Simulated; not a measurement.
# BiBa2Sb2, LDA with spin-orbit coupling: a self-consistent calculation at fixed positions

Program: an electronic-structure code (development build), plane waves with its own PAW datasets. The cell is strained, with displaced atoms. It was generated, and needn't be a real material.

## Input

Lengths are in Å, energies in eV and positions fractional. Keys for the starting density, mixing and convergence are left out.

```yaml
crystal:
  lattice:
    - [-2.51224, 3.943434, 4.733614]
    - [4.89766, -0.053058, -0.020321]
    - [2.427308, 4.014114, -4.829703]
  atoms:
    - { symbol: Bi, position: [0.014602, 0.033655, 0.972389] }
    - { symbol: Ba, position: [0.717274, 0.167574, 0.300126] }
    - { symbol: Ba, position: [0.232776, 0.785888, 0.723152] }
    - { symbol: Sb, position: [0.683799, 0.470696, 0.658732] }
    - { symbol: Sb, position: [0.269467, 0.486261, 0.314091] }
kpoints:
  mp_grid: { grid: [3, 4, 3], shift: [0.0, 0.5, 0.0] }
magnetization:
  noncollinear: true
  spin_orbit: true
scf:
  occupations: { method: fermi_dirac }
hamiltonian:
  pseudopotentials: { kind: paw_fr }
  xc: lda
basis:
  ecutwfc: 420
```

## Result

- Free energy: -36374.3734 eV per cell, -7274.8747 eV per atom (its zero depends on the PAW datasets)
- Energy extrapolated to zero smearing: -36374.3435 eV per cell
- Valence electrons: 65
- k-points at the start of the run: 18
- Spin: spinor wavefunctions, with every site's spin moment under 0.01 μB

Electrons near each atom are the smooth valence density's integral over a sphere (radii in Å: Bi 1.40, Ba 1.40, Sb 1.40). The spheres may overlap, only waves up to 11 Å⁻¹ are summed, and the values aren't ionic charges.

| Atom | Electrons |
|---|---|
| Bi 1 | 12.89 |
| Ba 2 | 7.37 |
| Ba 3 | 7.40 |
| Sb 4 | 13.15 |
| Sb 5 | 13.12 |

Long-wave Fourier components of the smooth valence density, as its integral over the cell times exp(-iG·r), in electrons:

| h k l | d, Å | Re | Im |
|---|---|---|---|
| 0 0 1 | 6.186 | -3.26 | 1.44 |
| 1 0 0 | 6.035 | 5.04 | -2.26 |
| 1 0 -1 | 4.770 | 22.6 | -4.26 |
| 1 -1 -1 | 4.372 | -12.1 | 0.97 |
| 0 1 0 | 4.341 | -7.94 | -4.73 |
| 1 -1 0 | 4.211 | 5.06 | 1.19 |
| 0 1 1 | 4.130 | 11.0 | 1.32 |
| 1 0 1 | 3.977 | 4.82 | -2.01 |
| 0 1 -1 | 3.166 | 21.6 | -1.39 |
| 1 -1 -2 | 3.155 | 27.9 | -2.76 |
| 2 -1 -1 | 3.148 | 15.4 | 0.57 |
| 0 0 2 | 3.093 | -8.72 | 1.96 |
| 1 1 0 | 3.091 | 19.4 | 1.10 |
| 2 0 0 | 3.018 | -13.4 | -8.02 |

This state isn't known to be the ground state.
